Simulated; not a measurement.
# Co2, PBE: a self-consistent calculation at fixed positions

Program: an electronic-structure code (development build), plane waves with its own PAW datasets. The cell is a known structure type with other elements put in, at an estimated volume. It was generated, and needn't be a real material.

## Input

Lengths are in Å, energies in eV and positions fractional. Keys for the starting density, mixing and convergence are left out.

```yaml
crystal:
  lattice:
    - [2.47908173, 0.0, 0.0]
    - [-1.23954086, 2.14694775, 0.0]
    - [0.0, 0.0, 4.0161124]
  atoms:
    - { symbol: Co, position: [0.333333333, 0.666666667, 0.25], spin: 1.86, spin_axis: [0.0, 0.0, 1.0] }
    - { symbol: Co, position: [0.666666667, 0.333333333, 0.75], spin: 1.86, spin_axis: [1.0, 0.0, 0.0] }
kpoints:
  mp_grid: { grid: [8, 8, 5], shift: [0.0, 0.0, 0.0] }
magnetization:
  noncollinear: true
  spin_orbit: false
scf:
  occupations: { method: cold, width: 0.0538 }
hamiltonian:
  pseudopotentials: { kind: paw }
  xc: pbe
basis:
  ecutwfc: 420
```

## Result

The moments were held by a constraint that the input above leaves out: spin_locking {"lock_directions": true}.

- Free energy: -10252.0185 eV per cell, -5126.0092 eV per atom (its zero depends on the PAW datasets)
- Energy extrapolated to zero smearing: -10252.0184 eV per cell
- Valence electrons: 34
- k-points at the start of the run: 30
- Spin: spinor wavefunctions
- Total spin moment of the cell: about (1.4, 0.0, 1.4) μB

Electrons near each atom are the smooth valence density's integral over a sphere (radii in Å: Co 1.39). The spheres may overlap, only waves up to 11 Å⁻¹ are summed, and the values aren't ionic charges. The spin moments are the program's own, under a smooth weight round each atom that overlaps its neighbours', so an atom can show some of a neighbour's spin and they needn't add up to the total.

| Atom | Electrons | Spin moment (x, y, z), μB |
|---|---|---|
| Co 1 | 17.06 | 0.01, 0.00, 1.44 |
| Co 2 | 17.06 | 1.44, 0.00, 0.01 |

Long-wave Fourier components of the smooth valence density, as its integral over the cell times exp(-iG·r), in electrons:

| h k l | d, Å | Re | Im |
|---|---|---|---|
| 0 1 0 | 2.147 | -10.1 | 0.00 |
| 1 0 0 | 2.147 | -10.1 | 0.00 |
| 1 -1 0 | 2.147 | -10.1 | 0.00 |
| 0 0 2 | 2.008 | -19.1 | 0.00 |
| 0 1 1 | 1.893 | 15.7 | 0.00 |
| 0 1 -1 | 1.893 | -15.7 | 0.00 |
| 1 0 1 | 1.893 | -15.7 | 0.00 |
| 1 0 -1 | 1.893 | 15.7 | 0.00 |
| 1 -1 1 | 1.893 | 15.7 | 0.00 |
| 1 -1 -1 | 1.893 | -15.7 | 0.00 |
| 0 1 2 | 1.467 | 6.87 | 0.00 |
| 0 1 -2 | 1.467 | 6.87 | 0.00 |
| 1 0 2 | 1.467 | 6.87 | 0.00 |
| 1 0 -2 | 1.467 | 6.87 | 0.00 |
